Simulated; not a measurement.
# Se4Mo2, a composed functional: a self-consistent calculation at fixed positions

Program: an electronic-structure code (development build), plane waves with its own PAW datasets. The cell matches entry 2310945 of the Crystallography Open Database, at 0.985 times its volume per atom.

## Input

Lengths are in Å, energies in eV and positions fractional. Keys for the starting density, mixing and convergence are left out.

```yaml
crystal:
  lattice:
    - [3.27179643, 0.0, 0.0]
    - [-1.63589821, 2.8334573, 0.0]
    - [0.0, 0.0, 12.8364276]
  atoms:
    - { symbol: Se, position: [0.3333, 0.6667, 0.625], spin: 0.0 }
    - { symbol: Se, position: [0.6666, 0.3333, 0.125], spin: 0.0 }
    - { symbol: Se, position: [0.3333, 0.6667, 0.875], spin: 0.0 }
    - { symbol: Se, position: [0.6667, 0.3334, 0.375], spin: 0.0 }
    - { symbol: Mo, position: [0.3333, 0.6667, 0.25], spin: 2.0 }
    - { symbol: Mo, position: [0.6666, 0.3333, 0.75], spin: 2.0 }
kpoints:
  mp_grid: { grid: [4, 4, 1], shift: [0, 0, 0] }
magnetization:
  spin_polarized: true
scf:
  occupations: { method: gaussian, width: 0.1263 }
hamiltonian:
  pseudopotentials: { kind: paw }
  xc:
    exchange: pbe
    correlation: pbe
    exx: { coeff: 0.337, omega: 0.15 }
basis:
  ecutwfc: 420
```

## Result

The hybrid ran on the mesh above. Its free energy and density were then corrected to a 6×6×2 mesh, by adding the change that a PBE run showed between the two meshes.

- Free energy: -31805.8599 eV per cell, -5300.9766 eV per atom (its zero depends on the PAW datasets)
- Valence electrons: 92
- k-points at the start of the run: 10
- Spin: collinear, with every site's spin moment under 0.01 μB

Electrons near each atom are the smooth valence density's integral over a sphere (radii in Å: Se 1.40, Mo 1.40). The spheres may overlap, only waves up to 11 Å⁻¹ are summed, and the values aren't ionic charges.

| Atom | Electrons |
|---|---|
| Se 1 | 15.31 |
| Se 2 | 15.31 |
| Se 3 | 15.31 |
| Se 4 | 15.31 |
| Mo 5 | 12.93 |
| Mo 6 | 12.93 |

Long-wave Fourier components of the smooth valence density, as its integral over the cell times exp(-iG·r), in electrons:

| h k l | d, Å | Re | Im |
|---|---|---|---|
| 0 0 2 | 6.418 | -24.1 | 0.00 |
| 0 0 4 | 3.209 | -28.8 | 0.00 |
| 1 0 0 | 2.833 | -28.2 | -0.01 |
| 1 -1 0 | 2.833 | -28.2 | -0.01 |
| 0 1 0 | 2.833 | -28.2 | 0.00 |
| 1 0 1 | 2.767 | 13.1 | 0.00 |
| 1 0 -1 | 2.767 | -13.1 | 0.00 |
| 1 -1 1 | 2.767 | -13.1 | 0.00 |
| 1 -1 -1 | 2.767 | 13.1 | 0.00 |
| 0 1 1 | 2.767 | -13.1 | 0.00 |
| 0 1 -1 | 2.767 | 13.1 | -0.01 |
| 1 0 2 | 2.592 | 6.38 | 0.01 |
| 1 0 -2 | 2.592 | 6.40 | 0.00 |
| 1 -1 2 | 2.592 | 6.39 | 0.00 |

This state isn't known to be the ground state.
